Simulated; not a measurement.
# Sb2Cr2Na2, PBE0: a self-consistent calculation at fixed positions

Program: an electronic-structure code (development build), plane waves with its own PAW datasets. The cell is a known structure type with other elements put in, then strained and with its atoms displaced. It was generated, and needn't be a real material.

## Input

Lengths are in Å, energies in eV and positions fractional. Keys for the starting density, mixing and convergence are left out.

```yaml
crystal:
  lattice:
    - [4.284231, 0.073606, -0.000543]
    - [-2.07837, 3.589102, -0.036227]
    - [-0.00122, -0.094784, 9.517201]
  atoms:
    - { symbol: Sb, position: [0.331978, 0.677197, 0.249047] }
    - { symbol: Sb, position: [0.676613, 0.333725, 0.745661] }
    - { symbol: Cr, position: [0.333318, 0.67227, 0.750406], spin: 3.0 }
    - { symbol: Cr, position: [0.661618, 0.32146, 0.244463], spin: 3.0 }
    - { symbol: Na, position: [0.00399, 0.017931, 0.9941] }
    - { symbol: Na, position: [0.016619, 0.009784, 0.4997] }
kpoints:
  mp_grid: { grid: [5, 5, 2], shift: [0, 0, 0] }
magnetization:
  spin_polarized: true
scf:
  occupations: { method: fermi_dirac, width: 0.0599 }
hamiltonian:
  pseudopotentials: { kind: paw }
  xc: pbe0
basis:
  ecutwfc: 420
```

## Result

- Free energy: -22702.3182 eV per cell, -3783.7197 eV per atom (its zero depends on the PAW datasets)
- Energy extrapolated to zero smearing: -22702.3173 eV per cell
- Valence electrons: 76
- k-points at the start of the run: 26
- Spin: collinear
- Total spin moment of the cell: about 8.0 μB

Electrons near each atom are the smooth valence density's integral over a sphere (radii in Å: Sb 1.40, Cr 1.40, Na 1.40). The spheres may overlap, only waves up to 11 Å⁻¹ are summed, and the values aren't ionic charges. The spin moments are the program's own, from other spheres that don't overlap.

| Atom | Electrons | Spin moment, μB |
|---|---|---|
| Sb 1 | 13.48 | -0.13 |
| Sb 2 | 13.48 | -0.14 |
| Cr 3 | 13.43 | 3.50 |
| Cr 4 | 13.44 | 3.43 |
| Na 5 | 8.23 | 0.05 |
| Na 6 | 8.23 | 0.04 |

Long-wave Fourier components of the smooth valence density, as its integral over the cell times exp(-iG·r), in electrons:

| h k l | d, Å | Re | Im |
|---|---|---|---|
| 0 0 1 | 9.516 | 0.19 | 0.31 |
| 0 0 2 | 4.758 | -31.9 | -0.95 |
| 1 0 0 | 3.744 | -6.40 | -0.85 |
| 1 -1 0 | 3.632 | -8.39 | 0.27 |
| 0 1 0 | 3.624 | -4.88 | -1.09 |
| 1 0 -1 | 3.496 | 0.02 | -0.47 |
| 1 0 1 | 3.472 | -0.15 | 1.55 |
| 0 1 -1 | 3.409 | 0.61 | 0.35 |
| 1 -1 1 | 3.405 | -0.93 | 1.34 |
| 1 -1 -1 | 3.382 | 0.72 | 0.47 |
| 0 1 1 | 3.364 | -0.84 | -1.08 |
| 0 0 3 | 3.172 | -0.54 | 0.69 |
| 1 0 -2 | 2.957 | 30.0 | -1.98 |
| 1 0 2 | 2.928 | 31.7 | 0.21 |

This state isn't known to be the ground state.
